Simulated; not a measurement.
# Zn8Sb8, a composed functional: a self-consistent calculation at fixed positions

Program: an electronic-structure code (development build), plane waves with its own PAW datasets. The cell is a known structure type with other elements put in, at an estimated volume, with no exact symmetry. It was generated, and needn't be a real material.

## Input

Lengths are in Å, energies in eV and positions fractional. Keys for the starting density, mixing and convergence are left out.

```yaml
crystal:
  lattice:
    - [6.14342889, -0.01806894, 0.02798462]
    - [-0.02249496, 7.71390229, -0.12975423]
    - [0.03652266, -0.13602343, 8.04672324]
  atoms:
    - { symbol: Zn, position: [0.453857, 0.133113, 0.932502] }
    - { symbol: Zn, position: [0.009231, 0.882169, 0.366912] }
    - { symbol: Zn, position: [0.957793, 0.364899, 0.161789] }
    - { symbol: Zn, position: [0.544544, 0.592913, 0.657386] }
    - { symbol: Zn, position: [0.542363, 0.898293, 0.128704] }
    - { symbol: Zn, position: [0.967012, 0.06319, 0.686365] }
    - { symbol: Zn, position: [0.105081, 0.652942, 0.879786] }
    - { symbol: Zn, position: [0.440036, 0.393446, 0.371836] }
    - { symbol: Sb, position: [0.080356, 0.04572, 0.127726] }
    - { symbol: Sb, position: [0.345402, 0.926053, 0.634146] }
    - { symbol: Sb, position: [0.595129, 0.443647, 0.874872] }
    - { symbol: Sb, position: [0.840274, 0.614118, 0.383837] }
    - { symbol: Sb, position: [0.874458, 0.942495, 0.892471] }
    - { symbol: Sb, position: [0.632283, 0.076763, 0.409811] }
    - { symbol: Sb, position: [0.350647, 0.58594, 0.081195] }
    - { symbol: Sb, position: [0.156731, 0.381922, 0.56919] }
kpoints:
  mp_grid: { grid: [3, 3, 3], shift: [0.0, 0.5, 0.5] }
magnetization:
  spin_polarized: false
scf:
  occupations: { method: fermi_dirac }
  lower_state_search: "off"
hamiltonian:
  pseudopotentials: { kind: paw }
  xc:
    exchange: { pbe: { weight: 1.0, kappa: 1.256, mu: 0.1937 } }
    correlation: pbesol
basis:
  ecutwfc: 420
```

## Result

- Free energy: -78335.7092 eV per cell, -4895.9818 eV per atom (its zero depends on the PAW datasets)
- Energy extrapolated to zero smearing: -78335.6751 eV per cell
- Valence electrons: 216
- k-points at the start of the run: 14
- Spin: not polarised

Electrons near each atom are the smooth valence density's integral over a sphere (radii in Å: Zn 1.40, Sb 1.40). The spheres may overlap, only waves up to 11 Å⁻¹ are summed, and the values aren't ionic charges.

| Atom | Electrons |
|---|---|
| Zn 1 | 11.19 |
| Zn 2 | 11.58 |
| Zn 3 | 11.10 |
| Zn 4 | 11.54 |
| Zn 5 | 11.25 |
| Zn 6 | 11.86 |
| Zn 7 | 11.32 |
| Zn 8 | 11.31 |
| Sb 9 | 13.46 |
| Sb 10 | 13.16 |
| Sb 11 | 13.53 |
| Sb 12 | 13.21 |
| Sb 13 | 13.79 |
| Sb 14 | 13.17 |
| Sb 15 | 13.44 |
| Sb 16 | 13.14 |

Long-wave Fourier components of the smooth valence density, as its integral over the cell times exp(-iG·r), in electrons:

| h k l | d, Å | Re | Im |
|---|---|---|---|
| 0 0 1 | 8.043 | 4.74 | -0.81 |
| 0 1 0 | 7.710 | 8.37 | 4.37 |
| 1 0 0 | 6.143 | -0.74 | -4.66 |
| 0 1 -1 | 5.662 | 7.01 | 2.97 |
| 0 1 1 | 5.475 | 1.40 | 4.47 |
| 1 0 1 | 4.903 | 4.10 | -11.2 |
| 1 0 -1 | 4.861 | -8.66 | 3.75 |
| 1 -1 0 | 4.818 | 18.5 | 2.79 |
| 1 1 0 | 4.792 | 15.6 | 11.5 |
| 1 -1 1 | 4.185 | -2.71 | 11.8 |
| 1 1 -1 | 4.142 | 12.5 | -13.1 |
| 1 1 1 | 4.091 | 17.3 | 16.7 |
| 1 -1 -1 | 4.083 | -7.43 | -2.47 |
| 0 0 2 | 4.021 | 9.59 | 5.04 |

This state isn't known to be the ground state.
